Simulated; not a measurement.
# O4Rb2Tm2, r2SCAN +U: a self-consistent calculation at fixed positions

Program: an electronic-structure code (development build), plane waves with its own PAW datasets. The cell is a known structure type with other elements put in, at an estimated volume. It was generated, and needn't be a real material.

## Input

Lengths are in Å, energies in eV and positions fractional. Keys for the starting density, mixing and convergence are left out.

```yaml
crystal:
  lattice:
    - [0.0, 6.070706, 0.0]
    - [-1.752463, 1.011787, 6.353392]
    - [1.752463, 1.011787, 6.353392]
  atoms:
    - { symbol: O, position: [0.39, 0.83, 0.83] }
    - { symbol: O, position: [0.89, 0.33, 0.33] }
    - { symbol: O, position: [0.11, 0.67, 0.67] }
    - { symbol: O, position: [0.61, 0.17, 0.17] }
    - { symbol: Rb, position: [0.0, 0.0, 0.0] }
    - { symbol: Rb, position: [0.5, 0.5, 0.5] }
    - { symbol: Tm, position: [0.25, 0.25, 0.25], spin: 2.0 }
    - { symbol: Tm, position: [0.75, 0.75, 0.75], spin: 2.0 }
kpoints:
  mp_grid: { grid: [3, 5, 5], shift: [0.0, 0.0, 0.0] }
magnetization:
  spin_polarized: true
  magnetic_field: -337.52
scf:
  occupations: { method: fermi_dirac }
hamiltonian:
  pseudopotentials: { kind: paw }
  xc: r2scan
  hubbard:
    projectors: all-electron-ortho-atomic
    sites: [{ species: Tm, l: f, u: 5.6, j: 0.75 }]
basis:
  ecutwfc: 500
```

## Result

- Free energy: -34688.7126 eV per cell, -4336.0891 eV per atom (its zero depends on the PAW datasets)
- Energy extrapolated to zero smearing: -34688.7126 eV per cell
- Valence electrons: 88
- k-points at the start of the run: 24
- Spin: collinear
- Total spin moment of the cell: about -4.0 μB

Electrons near each atom are the smooth valence density's integral over a sphere (radii in Å: O 0.95, Rb 1.40, Tm 1.40). The spheres may overlap, only waves up to 11 Å⁻¹ are summed, and the values aren't ionic charges. The spin moments are the program's own, from other spheres that don't overlap.

| Atom | Electrons | Spin moment, μB |
|---|---|---|
| O 1 | 5.72 | 0.00 |
| O 2 | 5.72 | 0.00 |
| O 3 | 5.72 | 0.00 |
| O 4 | 5.72 | 0.00 |
| Rb 5 | 7.52 | 0.00 |
| Rb 6 | 7.52 | 0.00 |
| Tm 7 | 20.90 | -1.98 |
| Tm 8 | 20.90 | -1.98 |

Long-wave Fourier components of the smooth valence density, as its integral over the cell times exp(-iG·r), in electrons:

| h k l | d, Å | Re | Im |
|---|---|---|---|
| 0 1 1 | 6.353 | -39.1 | 0.00 |
| 0 2 2 | 3.177 | 32.9 | 0.00 |
| 1 0 1 | 2.998 | -19.3 | 0.00 |
| 1 1 0 | 2.998 | -19.3 | 0.00 |
| 2 0 0 | 2.998 | -19.3 | 0.00 |
| 1 0 -1 | 2.892 | 21.7 | 0.00 |
| 1 -1 0 | 2.892 | 21.7 | 0.00 |
| 2 1 1 | 2.892 | 21.7 | 0.00 |
| 1 1 2 | 2.560 | 46.8 | 0.00 |
| 1 2 1 | 2.560 | 46.8 | 0.00 |
| 2 -1 -1 | 2.560 | 46.8 | 0.00 |
| 2 2 2 | 2.374 | -8.96 | 0.00 |
| 1 -2 -1 | 2.374 | -8.93 | 0.00 |
| 1 -1 -2 | 2.374 | -8.93 | 0.00 |

This state isn't known to be the ground state. An open f shell has many self-consistent states, and a run often ends in a higher one.
